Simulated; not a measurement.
# Ag6Nb2Ga4, r2SCAN: a self-consistent calculation at fixed positions

Program: an electronic-structure code (development build), plane waves with its own PAW datasets. The cell is a known structure type with other elements put in, at an estimated volume. It was generated, and needn't be a real material.

## Input

Lengths are in Å, energies in eV and positions fractional. Keys for the starting density, mixing and convergence are left out.

```yaml
crystal:
  lattice:
    - [0.0, 0.0, 6.33135005]
    - [6.5296018, 0.0, 0.0]
    - [3.2648009, 5.53356985, -3.16567452]
  atoms:
    - { symbol: Ag, position: [0.0, 0.0, 0.0] }
    - { symbol: Ag, position: [0.5, 0.0, 0.0] }
    - { symbol: Ag, position: [0.5, 0.0, 0.5] }
    - { symbol: Ag, position: [0.0, 0.0, 0.5] }
    - { symbol: Ag, position: [0.0, 0.5, 0.5] }
    - { symbol: Ag, position: [0.5, 0.5, 0.5] }
    - { symbol: Nb, position: [0.25, 0.5, 0.0] }
    - { symbol: Nb, position: [0.75, 0.5, 0.0] }
    - { symbol: Ga, position: [0.1103, 0.1786, 0.2206] }
    - { symbol: Ga, position: [0.8897, 0.8214, 0.7794] }
    - { symbol: Ga, position: [0.3897, 0.3992, 0.7794] }
    - { symbol: Ga, position: [0.6103, 0.6008, 0.2206] }
kpoints:
  mp_grid: { grid: [4, 3, 3], shift: [0.0, 0.0, 0.5] }
magnetization:
  spin_polarized: false
scf:
  occupations: { method: fermi_dirac }
  lower_state_search: "off"
hamiltonian:
  pseudopotentials: { kind: paw }
  xc: r2scan
basis:
  ecutwfc: 500
```

## Result

- Free energy: -69900.1198 eV per cell, -5825.0100 eV per atom (its zero depends on the PAW datasets)
- Energy extrapolated to zero smearing: -69900.0044 eV per cell
- Valence electrons: 192
- k-points at the start of the run: 14
- Spin: not polarised

Electrons near each atom are the smooth valence density's integral over a sphere (radii in Å: Ag 1.40, Nb 1.40, Ga 1.40). The spheres may overlap, only waves up to 11 Å⁻¹ are summed, and the values aren't ionic charges.

| Atom | Electrons |
|---|---|
| Ag 1 | 18.20 |
| Ag 2 | 18.20 |
| Ag 3 | 18.32 |
| Ag 4 | 18.32 |
| Ag 5 | 18.32 |
| Ag 6 | 18.32 |
| Nb 7 | 11.52 |
| Nb 8 | 11.52 |
| Ga 9 | 13.12 |
| Ga 10 | 13.12 |
| Ga 11 | 13.12 |
| Ga 12 | 13.12 |

Long-wave Fourier components of the smooth valence density, as its integral over the cell times exp(-iG·r), in electrons:

| h k l | d, Å | Re | Im |
|---|---|---|---|
| 0 1 0 | 5.624 | 3.60 | 0.00 |
| 0 1 1 | 5.624 | 3.60 | 0.00 |
| 0 0 1 | 5.534 | -3.84 | 0.00 |
| 1 1 1 | 3.512 | -37.6 | 0.00 |
| 1 1 -1 | 3.512 | 37.6 | 0.00 |
| 1 -1 0 | 3.512 | 37.6 | 0.00 |
| 1 -1 -2 | 3.512 | -37.6 | 0.00 |
| 0 2 1 | 3.265 | -45.5 | 0.00 |
| 0 1 2 | 3.212 | 16.3 | 0.00 |
| 0 1 -1 | 3.212 | 16.3 | 0.00 |
| 2 0 -1 | 3.166 | -2.95 | 0.00 |
| 0 2 0 | 2.812 | 78.9 | 0.00 |
| 0 2 2 | 2.812 | 78.9 | 0.00 |
| 1 2 0 | 2.807 | -10.6 | 0.00 |

This state isn't known to be the ground state.
